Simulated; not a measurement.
# Rb4Ga2P4, a composed functional: a self-consistent calculation at fixed positions

Program: an electronic-structure code (development build), plane waves with its own PAW datasets. The cell is a known structure type with other elements put in, at an estimated volume. It was generated, and needn't be a real material.

## Input

Lengths are in Å, energies in eV and positions fractional. Keys for the starting density, mixing and convergence are left out.

```yaml
crystal:
  lattice:
    - [0.0, 0.0, 6.805709]
    - [6.849825, -3.653828, 3.402854]
    - [6.849825, 3.653828, -3.402854]
  atoms:
    - { symbol: Rb, position: [0.3417, 0.0125, 0.6959] }
    - { symbol: Rb, position: [0.6583, 0.9875, 0.3041] }
    - { symbol: Rb, position: [0.1583, 0.6959, 0.0125] }
    - { symbol: Rb, position: [0.8417, 0.3041, 0.9875] }
    - { symbol: Ga, position: [0.25, 0.5, 0.5] }
    - { symbol: Ga, position: [0.75, 0.5, 0.5] }
    - { symbol: P, position: [0.3189, 0.7838, 0.4216] }
    - { symbol: P, position: [0.6811, 0.2162, 0.5784] }
    - { symbol: P, position: [0.1811, 0.4216, 0.7838] }
    - { symbol: P, position: [0.8189, 0.5784, 0.2162] }
kpoints:
  mp_grid: { grid: [2, 2, 2], shift: [0, 0, 0] }
magnetization:
  spin_polarized: false
scf:
  occupations: { method: fermi_dirac, width: 0.1415 }
hamiltonian:
  pseudopotentials: { kind: paw }
  xc:
    exchange: pbe
    correlation: pbe
    exx: { coeff: 0.312, omega: 0.269 }
basis:
  ecutwfc: 420
```

## Result

The hybrid ran on the mesh above. Its free energy and density were then corrected to a 4×3×3 mesh, by adding the change that a PBE run showed between the two meshes.

- Free energy: -23676.1305 eV per cell, -2367.6130 eV per atom (its zero depends on the PAW datasets)
- Valence electrons: 82
- k-points at the start of the run: 5
- Spin: not polarised

Electrons near each atom are the smooth valence density's integral over a sphere (radii in Å: Rb 1.40, Ga 1.40, P 1.39). The spheres may overlap, only waves up to 11 Å⁻¹ are summed, and the values aren't ionic charges.

| Atom | Electrons |
|---|---|
| Rb 1 | 7.47 |
| Rb 2 | 7.47 |
| Rb 3 | 7.47 |
| Rb 4 | 7.47 |
| Ga 5 | 11.85 |
| Ga 6 | 11.85 |
| P 7 | 4.27 |
| P 8 | 4.27 |
| P 9 | 4.27 |
| P 10 | 4.27 |

Long-wave Fourier components of the smooth valence density, as its integral over the cell times exp(-iG·r), in electrons:

| h k l | d, Å | Re | Im |
|---|---|---|---|
| 0 1 1 | 6.850 | 20.9 | 0.00 |
| 0 0 1 | 6.448 | -19.5 | 0.00 |
| 0 1 0 | 6.448 | -19.5 | 0.00 |
| 1 0 -2 | 4.028 | 7.85 | 0.00 |
| 1 1 1 | 4.028 | 7.86 | 0.00 |
| 1 2 0 | 4.028 | -7.85 | 0.00 |
| 1 -1 -1 | 4.028 | -7.86 | 0.00 |
| 0 1 2 | 3.873 | -29.4 | 0.00 |
| 0 2 1 | 3.873 | -29.4 | 0.00 |
| 0 1 -1 | 3.654 | 4.70 | 0.00 |
| 0 2 2 | 3.425 | -5.30 | 0.00 |
| 2 1 -1 | 3.403 | 9.45 | 0.00 |
| 0 0 2 | 3.224 | 19.1 | 0.00 |
| 0 2 0 | 3.224 | 19.1 | 0.00 |

This state isn't known to be the ground state.
